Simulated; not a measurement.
# O8NiW2Li2, r2SCAN: a self-consistent calculation at fixed positions

Program: an electronic-structure code (development build), plane waves with its own PAW datasets. The cell is a known structure type with other elements put in, at an estimated volume. It was generated, and needn't be a real material.

## Input

Lengths are in Å, energies in eV and positions fractional. Keys for the starting density, mixing and convergence are left out.

```yaml
crystal:
  lattice:
    - [4.979518, 0.0, 0.0]
    - [2.453327, 5.147495, 0.0]
    - [-0.151638, 2.248422, 5.508449]
  atoms:
    - { symbol: O, position: [0.033, 0.2413, 0.9237] }
    - { symbol: O, position: [0.967, 0.7587, 0.0763] }
    - { symbol: Ni, position: [0.5, 0.0, 0.0] }
    - { symbol: W, position: [0.7374, 0.5335, 0.6644] }
    - { symbol: W, position: [0.2626, 0.4665, 0.3356] }
    - { symbol: O, position: [0.5492, 0.2783, 0.6668] }
    - { symbol: O, position: [0.4508, 0.7217, 0.3332] }
    - { symbol: O, position: [0.9554, 0.726, 0.5409] }
    - { symbol: O, position: [0.0446, 0.274, 0.4591] }
    - { symbol: O, position: [0.4868, 0.7506, 0.8065] }
    - { symbol: O, position: [0.5132, 0.2494, 0.1935] }
    - { symbol: Li, position: [0.977, 0.074, 0.257] }
    - { symbol: Li, position: [0.023, 0.926, 0.743] }
kpoints:
  mp_grid: { grid: [4, 4, 3], shift: [0.0, 0.5, 0.0] }
magnetization:
  spin_polarized: false
scf:
  occupations: { method: cold, width: 0.2304 }
  lower_state_search: "off"
hamiltonian:
  pseudopotentials: { kind: paw }
  xc: r2scan
basis:
  ecutwfc: 500
```

## Result

- Free energy: -31605.0427 eV per cell, -2431.1571 eV per atom (its zero depends on the PAW datasets)
- Energy extrapolated to zero smearing: -31605.0206 eV per cell
- Valence electrons: 100
- k-points at the start of the run: 24
- Spin: not polarised

Electrons near each atom are the smooth valence density's integral over a sphere (radii in Å: O 0.95, Ni 1.38, W 1.40, Li 1.40). The spheres may overlap, only waves up to 11 Å⁻¹ are summed, and the values aren't ionic charges.

| Atom | Electrons |
|---|---|
| O 1 | 5.76 |
| O 2 | 5.76 |
| Ni 3 | 17.31 |
| W 4 | 13.37 |
| W 5 | 13.37 |
| O 6 | 5.75 |
| O 7 | 5.75 |
| O 8 | 5.78 |
| O 9 | 5.78 |
| O 10 | 5.77 |
| O 11 | 5.77 |
| Li 12 | 3.28 |
| Li 13 | 3.28 |

Long-wave Fourier components of the smooth valence density, as the integral over the cell of the density times exp(-iG·r), in electrons:

| h k l | d, Å | Re | Im |
|---|---|---|---|
| 0 0 1 | 5.508 | 2.20 | 0.00 |
| 0 1 0 | 4.766 | -3.03 | 0.00 |
| 0 1 1 | 4.555 | 24.0 | 0.00 |
| 1 1 0 | 4.417 | -14.0 | 0.00 |
| 1 0 0 | 4.407 | -12.6 | 0.00 |
| 1 0 -1 | 3.828 | 2.61 | 0.00 |
| 1 1 1 | 3.737 | 4.39 | 0.00 |
| 1 1 -1 | 3.214 | -27.7 | 0.00 |
| 1 0 1 | 3.152 | -26.3 | 0.00 |
| 0 1 -1 | 3.075 | 26.4 | 0.00 |
| 0 1 2 | 2.908 | 17.3 | 0.00 |
| 1 -1 -1 | 2.798 | -24.4 | 0.00 |
| 1 2 1 | 2.767 | -24.5 | 0.00 |
| 0 0 2 | 2.754 | 4.79 | 0.00 |

This state isn't known to be the ground state. Spin polarisation was switched off, and a magnetic state may lie much lower.
